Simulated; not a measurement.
# Bi2Pt4O8Li2, r2SCAN: a self-consistent calculation at fixed positions

Program: an electronic-structure code (development build), plane waves with its own PAW datasets. The cell is a known structure type with other elements put in, at an estimated volume. It was generated, and needn't be a real material.

## Input

Lengths are in Å, energies in eV and positions fractional. Keys for the starting density, mixing and convergence are left out.

```yaml
crystal:
  lattice:
    - [6.942917, 0.0, 0.0]
    - [0.0, 6.942917, 0.0]
    - [0.0, 0.0, 4.375879]
  atoms:
    - { symbol: Bi, position: [0.25, 0.25, 0.4956] }
    - { symbol: Bi, position: [0.75, 0.75, 0.5044] }
    - { symbol: Pt, position: [0.0, 0.0, 0.0] }
    - { symbol: Pt, position: [0.5, 0.0, 0.0] }
    - { symbol: Pt, position: [0.5, 0.5, 0.0] }
    - { symbol: Pt, position: [0.0, 0.5, 0.0] }
    - { symbol: O, position: [0.25, 0.9778, 0.235] }
    - { symbol: O, position: [0.5222, 0.25, 0.235] }
    - { symbol: O, position: [0.25, 0.5222, 0.235] }
    - { symbol: O, position: [0.9778, 0.25, 0.235] }
    - { symbol: O, position: [0.75, 0.0222, 0.765] }
    - { symbol: O, position: [0.0222, 0.75, 0.765] }
    - { symbol: O, position: [0.75, 0.4778, 0.765] }
    - { symbol: O, position: [0.4778, 0.75, 0.765] }
    - { symbol: Li, position: [0.75, 0.25, 0.5] }
    - { symbol: Li, position: [0.25, 0.75, 0.5] }
kpoints:
  mp_grid: { grid: [3, 3, 4], shift: [0.0, 0.0, 0.5] }
magnetization:
  spin_polarized: false
scf:
  occupations: { method: gaussian, width: 0.2906 }
  lower_state_search: "off"
hamiltonian:
  pseudopotentials: { kind: paw }
  xc: r2scan
basis:
  ecutwfc: 500
```

## Result

- Free energy: -79925.3227 eV per cell, -4995.3327 eV per atom (its zero depends on the PAW datasets)
- Energy extrapolated to zero smearing: -79925.3226 eV per cell
- Valence electrons: 156
- k-points at the start of the run: 6
- Spin: not polarised

Electrons near each atom are the smooth valence density's integral over a sphere (radii in Å: Bi 1.40, Pt 1.40, O 0.95, Li 1.40). The spheres may overlap, only waves up to 11 Å⁻¹ are summed, and the values aren't ionic charges.

| Atom | Electrons |
|---|---|
| Bi 1 | 12.84 |
| Bi 2 | 12.84 |
| Pt 3 | 17.28 |
| Pt 4 | 17.28 |
| Pt 5 | 17.28 |
| Pt 6 | 17.28 |
| O 7 | 5.75 |
| O 8 | 5.75 |
| O 9 | 5.75 |
| O 10 | 5.75 |
| O 11 | 5.75 |
| O 12 | 5.75 |
| O 13 | 5.75 |
| O 14 | 5.75 |
| Li 15 | 3.64 |
| Li 16 | 3.64 |

Long-wave Fourier components of the smooth valence density, as its integral over the cell times exp(-iG·r), in electrons:

| h k l | d, Å | Re | Im |
|---|---|---|---|
| 1 1 0 | 4.909 | -11.8 | 0.00 |
| 1 -1 0 | 4.909 | 11.8 | 0.00 |
| 0 0 1 | 4.376 | 33.8 | 0.00 |
| 0 1 1 | 3.702 | -17.1 | 0.00 |
| 0 1 -1 | 3.702 | 17.1 | 0.00 |
| 1 0 1 | 3.702 | -17.1 | 0.00 |
| 1 0 -1 | 3.702 | 17.1 | 0.00 |
| 0 2 0 | 3.471 | 25.7 | 0.00 |
| 2 0 0 | 3.471 | 25.7 | 0.00 |
| 1 1 1 | 3.267 | 13.4 | 0.00 |
| 1 1 -1 | 3.267 | 13.4 | 0.00 |
| 1 -1 1 | 3.267 | -13.4 | 0.00 |
| 1 -1 -1 | 3.267 | -13.4 | 0.00 |
| 0 2 1 | 2.720 | 56.9 | 0.00 |

This state isn't known to be the ground state.
